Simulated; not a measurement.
# Y4Mo2Si4Cl2, r2SCAN: a self-consistent calculation at fixed positions

Program: an electronic-structure code (development build), plane waves with its own PAW datasets. The cell is a known structure type with other elements put in, then strained and with its atoms displaced. It was generated, and needn't be a real material.

## Input

Lengths are in Å, energies in eV and positions fractional. Keys for the starting density, mixing and convergence are left out.

```yaml
crystal:
  lattice:
    - [7.226161, 0.078651, 0.11602]
    - [0.078651, 7.248803, 0.065306]
    - [0.070024, 0.039416, 4.3946]
  atoms:
    - { symbol: "Y", position: [0.151516, 0.674132, 0.506935] }
    - { symbol: "Y", position: [0.3117, 0.174886, 0.505129] }
    - { symbol: "Y", position: [0.812807, 0.324151, 0.522514] }
    - { symbol: "Y", position: [0.680456, 0.831908, 0.531346] }
    - { symbol: Mo, position: [0.006181, 0.996373, 0.006016] }
    - { symbol: Mo, position: [0.496901, 0.515638, 0.006155] }
    - { symbol: Si, position: [0.645902, 0.121415, 0.003307] }
    - { symbol: Si, position: [0.874955, 0.636416, 0.998467] }
    - { symbol: Si, position: [0.377151, 0.857601, 0.005641] }
    - { symbol: Si, position: [0.12684, 0.400252, 0.96881] }
    - { symbol: Cl, position: [0.998618, 0.013531, 0.492978] }
    - { symbol: Cl, position: [0.487651, 0.499357, 0.500285] }
kpoints:
  mp_grid: { grid: [3, 3, 4], shift: [0.0, 0.0, 0.5] }
magnetization:
  spin_polarized: false
scf:
  occupations: { method: methfessel_paxton, width: 0.0205 }
  lower_state_search: "off"
hamiltonian:
  pseudopotentials: { kind: paw }
  xc: r2scan
basis:
  ecutwfc: 500
```

## Result

- Free energy: -30103.9706 eV per cell, -2508.6642 eV per atom (its zero depends on the PAW datasets)
- Energy extrapolated to zero smearing: -30103.9706 eV per cell
- Valence electrons: 102
- k-points at the start of the run: 18
- Spin: not polarised

Electrons near each atom are the smooth valence density's integral over a sphere (radii in Å: Y 1.40, Mo 1.40, Si 1.40, Cl 1.28). The spheres may overlap, only waves up to 11 Å⁻¹ are summed, and the values aren't ionic charges.

| Atom | Electrons |
|---|---|
| Y 1 | 8.97 |
| Y 2 | 8.90 |
| Y 3 | 8.95 |
| Y 4 | 8.93 |
| Mo 5 | 12.96 |
| Mo 6 | 12.94 |
| Si 7 | 3.30 |
| Si 8 | 3.40 |
| Si 9 | 3.31 |
| Si 10 | 3.37 |
| Cl 11 | 6.88 |
| Cl 12 | 6.80 |

Long-wave Fourier components of the smooth valence density, as its integral over the cell times exp(-iG·r), in electrons:

| h k l | d, Å | Re | Im |
|---|---|---|---|
| 0 1 0 | 7.247 | 0.03 | 1.59 |
| 1 0 0 | 7.222 | 1.83 | -0.03 |
| 1 1 0 | 5.171 | 21.4 | 0.63 |
| 1 -1 0 | 5.062 | 21.4 | 0.97 |
| 0 0 1 | 4.392 | -9.15 | 2.44 |
| 1 0 1 | 3.807 | -2.42 | -0.44 |
| 0 1 1 | 3.786 | -0.43 | 1.90 |
| 0 1 -1 | 3.728 | -0.24 | 2.67 |
| 1 0 -1 | 3.701 | 0.39 | -0.52 |
| 0 2 0 | 3.623 | 12.0 | -1.98 |
| 2 0 0 | 3.611 | 11.0 | -1.55 |
| 1 1 1 | 3.407 | 12.4 | -3.19 |
| 1 -1 1 | 3.334 | 9.99 | 0.10 |
| 1 -1 -1 | 3.301 | 11.8 | 2.25 |

This state isn't known to be the ground state.
